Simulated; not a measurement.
# Si2Cr2O8, r2SCAN: a self-consistent calculation at fixed positions

Program: an electronic-structure code (development build), plane waves with its own PAW datasets. The cell is a known structure type with other elements put in, at an estimated volume. It was generated, and needn't be a real material.

## Input

Lengths are in Å, energies in eV and positions fractional. Keys for the starting density, mixing and convergence are left out.

```yaml
crystal:
  lattice:
    - [-3.18440286, 3.18440286, 2.88151392]
    - [3.18440286, -3.18440286, 2.88151392]
    - [3.18440286, 3.18440286, -2.88151392]
  atoms:
    - { symbol: Si, position: [0.375, 0.625, 0.75] }
    - { symbol: Si, position: [0.625, 0.375, 0.25] }
    - { symbol: Cr, position: [0.875, 0.125, 0.75] }
    - { symbol: Cr, position: [0.125, 0.875, 0.25] }
    - { symbol: O, position: [0.2611, 0.1953, 0.0658] }
    - { symbol: O, position: [0.1953, 0.6295, 0.9342] }
    - { symbol: O, position: [0.6295, 0.1953, 0.4342] }
    - { symbol: O, position: [0.1953, 0.2611, 0.5658] }
    - { symbol: O, position: [0.7389, 0.8047, 0.9342] }
    - { symbol: O, position: [0.8047, 0.7389, 0.4342] }
    - { symbol: O, position: [0.3705, 0.8047, 0.5658] }
    - { symbol: O, position: [0.8047, 0.3705, 0.0658] }
kpoints:
  mp_grid: { grid: [4, 4, 4], shift: [0.0, 0.0, 0.0] }
magnetization:
  spin_polarized: false
scf:
  occupations: { method: fermi_dirac, width: 0.0937 }
  lower_state_search: "off"
hamiltonian:
  pseudopotentials: { kind: paw }
  xc: r2scan
basis:
  ecutwfc: 500
```

## Result

- Free energy: -12594.4795 eV per cell, -1049.5400 eV per atom (its zero depends on the PAW datasets)
- Energy extrapolated to zero smearing: -12594.3134 eV per cell
- Valence electrons: 84
- k-points at the start of the run: 13
- Spin: not polarised

Electrons near each atom are the smooth valence density's integral over a sphere (radii in Å: Si 1.40, Cr 1.40, O 0.95). The spheres may overlap, only waves up to 11 Å⁻¹ are summed, and the values aren't ionic charges.

| Atom | Electrons |
|---|---|
| Si 1 | 8.48 |
| Si 2 | 8.48 |
| Cr 3 | 13.41 |
| Cr 4 | 13.41 |
| O 5 | 5.87 |
| O 6 | 5.87 |
| O 7 | 5.87 |
| O 8 | 5.87 |
| O 9 | 5.87 |
| O 10 | 5.87 |
| O 11 | 5.87 |
| O 12 | 5.87 |

Long-wave Fourier components of the smooth valence density, as its integral over the cell times exp(-iG·r), in electrons:

| h k l | d, Å | Re | Im |
|---|---|---|---|
| 0 1 0 | 4.273 | 11.9 | 0.00 |
| 0 1 -1 | 4.273 | -11.9 | 0.00 |
| 1 0 0 | 4.273 | 11.9 | 0.00 |
| 1 0 -1 | 4.273 | 11.9 | 0.00 |
| 1 -1 1 | 3.184 | -26.9 | 0.00 |
| 1 -1 -1 | 3.184 | 26.9 | 0.00 |
| 2 -1 0 | 2.553 | -1.01 | 0.00 |
| 0 1 1 | 2.553 | 1.01 | 0.00 |
| 0 1 -2 | 2.553 | -1.01 | 0.00 |
| 1 0 1 | 2.553 | -1.01 | 0.00 |
| 1 0 -2 | 2.553 | -1.01 | 0.00 |
| 1 -2 0 | 2.553 | -1.01 | 0.00 |
| 1 -2 1 | 2.553 | -1.01 | 0.00 |
| 2 -1 -1 | 2.553 | 1.01 | 0.00 |

This state isn't known to be the ground state.
